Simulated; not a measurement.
# As2O6Ca6B2, RPBE: a self-consistent calculation at fixed positions

Program: an electronic-structure code (development build), plane waves with its own PAW datasets. The cell is a known structure type with other elements put in, at an estimated volume, with no exact symmetry. It was generated, and needn't be a real material.

## Input

Lengths are in Å, energies in eV and positions fractional. Keys for the starting density, mixing and convergence are left out.

```yaml
crystal:
  lattice:
    - [5.04096498, -0.01530567, 0.01120015]
    - [-2.53373739, 4.38704505, 0.00416821]
    - [0.02756653, 0.02776255, 12.39284556]
  atoms:
    - { symbol: As, position: [0.001943, 0.992476, 0.000337] }
    - { symbol: As, position: [0.001876, 0.983621, 0.506324] }
    - { symbol: O, position: [0.531068, 0.042226, 0.24775] }
    - { symbol: O, position: [0.483973, 0.525074, 0.749005] }
    - { symbol: O, position: [0.947931, 0.471783, 0.250733] }
    - { symbol: O, position: [0.483146, 0.955307, 0.749827] }
    - { symbol: O, position: [0.53103, 0.478983, 0.248704] }
    - { symbol: O, position: [0.061739, 0.522364, 0.749861] }
    - { symbol: Ca, position: [0.338719, 0.682497, 0.098818] }
    - { symbol: Ca, position: [0.662878, 0.338614, 0.599578] }
    - { symbol: Ca, position: [0.340375, 0.683378, 0.398467] }
    - { symbol: Ca, position: [0.667127, 0.326403, 0.899736] }
    - { symbol: B, position: [0.339142, 0.66968, 0.750344] }
    - { symbol: B, position: [0.654903, 0.324248, 0.245396] }
    - { symbol: Ca, position: [0.020274, 0.997167, 0.251494] }
    - { symbol: Ca, position: [0.991497, 0.991538, 0.746157] }
kpoints:
  mp_grid: { grid: [4, 4, 2], shift: [0.0, 0.0, 0.5] }
magnetization:
  spin_polarized: false
scf:
  occupations: { method: fermi_dirac }
  lower_state_search: "off"
hamiltonian:
  pseudopotentials: { kind: paw }
  xc: rpbe
basis:
  ecutwfc: 420
```

## Result

- Free energy: -24398.9217 eV per cell, -1524.9326 eV per atom (its zero depends on the PAW datasets)
- Energy extrapolated to zero smearing: -24398.9217 eV per cell
- Valence electrons: 132
- k-points at the start of the run: 16
- Spin: not polarised

Electrons near each atom are the smooth valence density's integral over a sphere (radii in Å: As 1.40, O 0.95, Ca 1.40, B 1.15). The spheres may overlap, only waves up to 11 Å⁻¹ are summed, and the values aren't ionic charges.

| Atom | Electrons |
|---|---|
| As 1 | 14.09 |
| As 2 | 14.11 |
| O 3 | 6.04 |
| O 4 | 6.01 |
| O 5 | 5.99 |
| O 6 | 6.02 |
| O 7 | 6.05 |
| O 8 | 6.07 |
| Ca 9 | 8.41 |
| Ca 10 | 8.41 |
| Ca 11 | 8.39 |
| Ca 12 | 8.40 |
| B 13 | 7.42 |
| B 14 | 7.34 |
| Ca 15 | 8.49 |
| Ca 16 | 8.50 |

Long-wave Fourier components of the smooth valence density, as its integral over the cell times exp(-iG·r), in electrons:

| h k l | d, Å | Re | Im |
|---|---|---|---|
| 0 0 1 | 12.393 | -0.08 | 0.54 |
| 0 0 2 | 6.196 | -18.3 | -1.72 |
| 1 -1 0 | 4.380 | 11.4 | -3.02 |
| 0 1 0 | 4.379 | 13.6 | 3.03 |
| 1 0 0 | 4.357 | 11.1 | 0.01 |
| 0 1 1 | 4.135 | 5.39 | -1.23 |
| 1 -1 1 | 4.132 | 2.72 | 2.27 |
| 0 0 3 | 4.131 | 0.73 | 1.37 |
| 1 -1 -1 | 4.128 | -4.28 | -0.32 |
| 0 1 -1 | 4.123 | -4.95 | -0.58 |
| 1 0 1 | 4.119 | -5.71 | 0.49 |
| 1 0 -1 | 4.103 | 5.27 | -0.45 |
| 0 1 2 | 3.584 | 18.1 | 0.66 |
| 1 -1 2 | 3.580 | 16.8 | -3.58 |

This state isn't known to be the ground state.
